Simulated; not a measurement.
# CeAs2Cd2O2, PBE: a self-consistent calculation at fixed positions

Program: an electronic-structure code (development build), plane waves with its own PAW datasets. The cell is a crystal's, with a point defect. It was generated, and needn't be a real material.

## Input

Lengths are in Å, energies in eV and positions fractional. Keys for the starting density, mixing and convergence are left out.

```yaml
crystal:
  lattice:
    - [4.20287, 0.000549, -0.036741]
    - [0.000549, 4.169128, 0.008356]
    - [-0.08041, 0.018287, 8.99908]
  atoms:
    - { symbol: Ce, position: [0.313535, 0.268022, 0.136958] }
    - { symbol: As, position: [0.256841, 0.344434, 0.733549] }
    - { symbol: As, position: [0.719894, 0.703547, 0.331467] }
    - { symbol: Cd, position: [0.813012, 0.265889, 0.469263] }
    - { symbol: Cd, position: [0.199181, 0.718777, 0.535597] }
    - { symbol: O, position: [0.754481, 0.301955, 0.001079] }
    - { symbol: O, position: [0.299553, 0.837621, 0.002926] }
kpoints:
  mp_grid: { grid: [4, 4, 2], shift: [0.0, 0.5, 0.5] }
magnetization:
  spin_polarized: false
scf:
  occupations: { method: fermi_dirac }
  lower_state_search: "off"
hamiltonian:
  pseudopotentials: { kind: paw }
  xc: pbe
basis:
  ecutwfc: 420
```

## Result

- Free energy: -33929.5376 eV per cell, -4847.0768 eV per atom (its zero depends on the PAW datasets)
- Energy extrapolated to zero smearing: -33929.4483 eV per cell
- Valence electrons: 94
- k-points at the start of the run: 16
- Spin: not polarised

Electrons near each atom are the smooth valence density's integral over a sphere (radii in Å: Ce 1.40, As 1.40, Cd 1.40, O 0.95). The spheres may overlap, only waves up to 11 Å⁻¹ are summed, and the values aren't ionic charges.

| Atom | Electrons |
|---|---|
| Ce 1 | 9.35 |
| As 2 | 13.69 |
| As 3 | 14.33 |
| Cd 4 | 19.08 |
| Cd 5 | 18.99 |
| O 6 | 5.42 |
| O 7 | 5.45 |

Long-wave Fourier components of the smooth valence density, as its integral over the cell times exp(-iG·r), in electrons:

| h k l | d, Å | Re | Im |
|---|---|---|---|
| 0 0 1 | 8.998 | -26.8 | -5.78 |
| 0 0 2 | 4.499 | 21.4 | -0.54 |
| 1 0 0 | 4.202 | 4.23 | -6.55 |
| 0 1 0 | 4.169 | -14.5 | -5.83 |
| 1 0 -1 | 3.834 | -35.2 | -10.8 |
| 0 1 1 | 3.789 | 15.4 | -11.8 |
| 1 0 1 | 3.782 | 10.2 | -4.19 |
| 0 1 -1 | 3.777 | -0.67 | -5.33 |
| 1 0 -2 | 3.099 | 35.0 | 5.08 |
| 0 1 2 | 3.064 | 0.59 | 2.72 |
| 0 1 -2 | 3.052 | 8.14 | 3.09 |
| 1 0 2 | 3.044 | -16.2 | 5.93 |
| 0 0 3 | 2.999 | -3.55 | -10.9 |
| 1 1 0 | 2.960 | 9.61 | -1.25 |

This state isn't known to be the ground state.
